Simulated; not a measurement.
# Cl8Th2, PBE: a self-consistent calculation at fixed positions

Program: an electronic-structure code (development build), plane waves with its own PAW datasets. The cell is strained, with displaced atoms. It was generated, and needn't be a real material.

## Input

Lengths are in Å, energies in eV and positions fractional. Keys for the starting density, mixing and convergence are left out.

```yaml
crystal:
  lattice:
    - [-4.322242, 4.311887, 3.790373]
    - [4.309302, -4.291955, 3.753077]
    - [4.347306, 4.317019, -3.767758]
  atoms:
    - { symbol: Cl, position: [0.194997, 0.913192, 0.270554] }
    - { symbol: Cl, position: [0.661357, 0.893276, 0.211637] }
    - { symbol: Cl, position: [0.628986, 0.918132, 0.718165] }
    - { symbol: Cl, position: [0.670434, 0.446848, 0.77444] }
    - { symbol: Cl, position: [0.555899, 0.34408, 0.220826] }
    - { symbol: Cl, position: [0.080864, 0.797974, 0.720215] }
    - { symbol: Cl, position: [0.109437, 0.332425, 0.784298] }
    - { symbol: Cl, position: [0.081764, 0.373661, 0.296137] }
    - { symbol: Th, position: [0.006976, 0.010837, 0.013672] }
    - { symbol: Th, position: [0.739024, 0.23577, 0.490663] }
kpoints:
  mp_grid: { grid: [3, 3, 3], shift: [0.5, 0.0, 0.0] }
magnetization:
  spin_polarized: false
scf:
  occupations: { method: methfessel_paxton, width: 0.1285 }
  lower_state_search: "off"
hamiltonian:
  pseudopotentials: { kind: paw }
  xc: pbe
basis:
  ecutwfc: 420
```

## Result

- Free energy: -35123.0634 eV per cell, -3512.3063 eV per atom (its zero depends on the PAW datasets)
- Energy extrapolated to zero smearing: -35123.0634 eV per cell
- Valence electrons: 80
- k-points at the start of the run: 14
- Spin: not polarised

Electrons near each atom are the smooth valence density's integral over a sphere (radii in Å: Cl 1.28, Th 1.40). The spheres may overlap, only waves up to 11 Å⁻¹ are summed, and the values aren't ionic charges.

| Atom | Electrons |
|---|---|
| Cl 1 | 6.35 |
| Cl 2 | 6.36 |
| Cl 3 | 6.27 |
| Cl 4 | 6.31 |
| Cl 5 | 6.29 |
| Cl 6 | 6.27 |
| Cl 7 | 6.29 |
| Cl 8 | 6.30 |
| Th 9 | 8.66 |
| Th 10 | 8.73 |

Long-wave Fourier components of the smooth valence density, as its integral over the cell times exp(-iG·r), in electrons:

| h k l | d, Å | Re | Im |
|---|---|---|---|
| 0 0 1 | 6.129 | -0.12 | -0.98 |
| 1 -1 0 | 6.093 | -1.35 | 0.35 |
| 1 0 -1 | 5.697 | 9.48 | -9.47 |
| 1 0 0 | 5.694 | 8.97 | 9.32 |
| 0 1 0 | 5.677 | 9.56 | -9.72 |
| 0 1 -1 | 5.664 | 9.93 | 9.99 |
| 1 -1 -1 | 4.328 | 14.4 | 0.03 |
| 1 -1 1 | 4.314 | 14.3 | -0.45 |
| 1 1 -1 | 3.772 | 0.01 | -0.17 |
| 1 0 -2 | 3.450 | -0.17 | -0.71 |
| 1 0 1 | 3.448 | 0.33 | -0.55 |
| 0 1 1 | 3.448 | 0.20 | -0.24 |
| 2 -1 -1 | 3.444 | -0.47 | -0.98 |
| 2 -1 0 | 3.440 | 0.18 | -0.61 |

This state isn't known to be the ground state.
